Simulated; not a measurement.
# FeN, a composed functional: a self-consistent calculation at fixed positions

Program: an electronic-structure code (development build), plane waves with its own PAW datasets. The cell is a known structure type with other elements put in, at an estimated volume. It was generated, and needn't be a real material.

## Input

Lengths are in Å, energies in eV and positions fractional. Keys for the starting density, mixing and convergence are left out.

```yaml
crystal:
  lattice:
    - [0.0, 1.990386, 1.990386]
    - [1.990386, 0.0, 1.990386]
    - [1.990386, 1.990386, 0.0]
  atoms:
    - { symbol: Fe, position: [0.0, 0.0, 0.0] }
    - { symbol: "N", position: [0.5, 0.5, 0.5] }
kpoints:
  mp_grid: { grid: [5, 5, 5], shift: [0, 0, 0] }
magnetization:
  spin_polarized: false
scf:
  occupations: { method: fermi_dirac, width: 0.0193 }
hamiltonian:
  pseudopotentials: { kind: paw }
  xc:
    exchange: hjs_pbesol
    correlation: pbesol
    exx: { coeff: 0.302, omega: 0.163 }
basis:
  ecutwfc: 420
```

## Result

The hybrid ran on the mesh above. Its free energy and density were then corrected to a 8×8×8 mesh, by adding the change that a PBEsol run showed between the two meshes.

- Free energy: -4836.7289 eV per cell, -2418.3645 eV per atom (its zero depends on the PAW datasets)
- Valence electrons: 21
- k-points at the start of the run: 10
- Spin: not polarised

Electrons near each atom are the smooth valence density's integral over a sphere (radii in Å: Fe 1.40, N 1.02). The spheres may overlap, only waves up to 11 Å⁻¹ are summed, and the values aren't ionic charges.

| Atom | Electrons |
|---|---|
| Fe 1 | 16.79 |
| N 2 | 5.05 |

Long-wave Fourier components of the smooth valence density, as its integral over the cell times exp(-iG·r), in electrons:

| h k l | d, Å | Re | Im |
|---|---|---|---|
| 0 1 0 | 2.298 | 6.96 | 0.00 |
| 1 0 0 | 2.298 | 6.96 | 0.00 |
| 0 0 1 | 2.298 | 6.96 | 0.00 |
| 1 1 1 | 2.298 | 6.96 | 0.00 |
| 1 1 0 | 1.990 | 10.3 | 0.00 |
| 0 1 1 | 1.990 | 10.3 | 0.00 |
| 1 0 1 | 1.990 | 10.3 | 0.00 |
| 1 -1 0 | 1.407 | 6.21 | 0.00 |
| 0 1 -1 | 1.407 | 6.21 | 0.00 |
| 1 0 -1 | 1.407 | 6.21 | 0.00 |
| 1 2 1 | 1.407 | 6.21 | 0.00 |
| 2 1 1 | 1.407 | 6.21 | 0.00 |
| 1 1 2 | 1.407 | 6.21 | 0.00 |
| 1 2 0 | 1.200 | 3.49 | 0.00 |

A later search on this cell and these settings reached a state 64 meV per atom lower, so the state above isn't the ground state.
